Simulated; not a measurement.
# EuAg4Sb2, PBE +U: a self-consistent calculation at fixed positions

Program: an electronic-structure code (development build), plane waves with its own PAW datasets. The cell matches entry 1562971 of the Crystallography Open Database, at 0.977 times its volume per atom.

## Input

Lengths are in Å, energies in eV and positions fractional. Keys for the starting density, mixing and convergence are left out.

```yaml
crystal:
  lattice:
    - [2.34357586, 1.35306171, 8.16564955]
    - [-2.34357586, 1.35306171, 8.16564955]
    - [0.0, -2.70612341, 8.16564955]
  atoms:
    - { symbol: Eu, position: [0.0, 0.0, 0.0] }
    - { symbol: Ag, position: [0.14196, 0.14196, 0.14196] }
    - { symbol: Ag, position: [0.85804, 0.85804, 0.85804] }
    - { symbol: Ag, position: [0.43411, 0.43411, 0.43411] }
    - { symbol: Ag, position: [0.56589, 0.56589, 0.56589] }
    - { symbol: Sb, position: [0.25634, 0.25634, 0.25634] }
    - { symbol: Sb, position: [0.74366, 0.74366, 0.74366] }
kpoints:
  mp_grid: { grid: [5, 5, 5], shift: [0.0, 0.0, 0.0] }
magnetization:
  spin_polarized: true
scf:
  occupations: { method: fermi_dirac }
hamiltonian:
  pseudopotentials: { kind: paw }
  xc: pbe
  hubbard:
    projectors: all-electron-ortho-atomic
    sites: [{ species: Eu, l: f, u_eff: 4.46 }]
basis:
  ecutwfc: 420
```

## Result

- Free energy: -52099.5535 eV per cell, -7442.7934 eV per atom (its zero depends on the PAW datasets)
- Energy extrapolated to zero smearing: -52099.5353 eV per cell
- Valence electrons: 123
- k-points at the start of the run: 19
- Spin: collinear
- Total spin moment of the cell: about 7.0 μB

Electrons near each atom are the smooth valence density's integral over a sphere (radii in Å: Eu 1.40, Ag 1.40, Sb 1.40). The spheres may overlap, only waves up to 11 Å⁻¹ are summed, and the values aren't ionic charges. The spin moments are the program's own, from other spheres that don't overlap.

| Atom | Electrons | Spin moment, μB |
|---|---|---|
| Eu 1 | 14.86 | 6.93 |
| Ag 2 | 18.07 | 0.00 |
| Ag 3 | 18.07 | 0.00 |
| Ag 4 | 18.13 | -0.01 |
| Ag 5 | 18.13 | -0.01 |
| Sb 6 | 13.21 | -0.02 |
| Sb 7 | 13.21 | -0.02 |

Eigenvalues of the Hubbard occupation matrices (spin up; spin down):

- Eu 1 4f: 0.99 0.99 0.99 0.99 0.99 0.99 0.99; 0.00 0.00 0.00 0.00 0.00 0.00 0.00

Long-wave Fourier components of the smooth valence density, as its integral over the cell times exp(-iG·r), in electrons:

| h k l | d, Å | Re | Im |
|---|---|---|---|
| 1 1 1 | 8.166 | -24.7 | 0.00 |
| 2 2 2 | 4.083 | -15.1 | 0.00 |
| 0 0 1 | 4.005 | 2.54 | 0.00 |
| 0 1 0 | 4.005 | 2.54 | 0.00 |
| 1 0 0 | 4.005 | 2.54 | 0.00 |
| 1 1 0 | 3.853 | 4.14 | 0.00 |
| 0 1 1 | 3.853 | 4.14 | 0.00 |
| 1 0 1 | 3.853 | 4.14 | 0.00 |
| 1 1 2 | 3.384 | 2.77 | 0.00 |
| 1 2 1 | 3.384 | 2.77 | 0.00 |
| 2 1 1 | 3.384 | 2.77 | 0.00 |
| 2 2 1 | 3.126 | 12.4 | 0.00 |
| 1 2 2 | 3.126 | 12.4 | 0.00 |
| 2 1 2 | 3.126 | 12.4 | 0.00 |

This state isn't known to be the ground state.
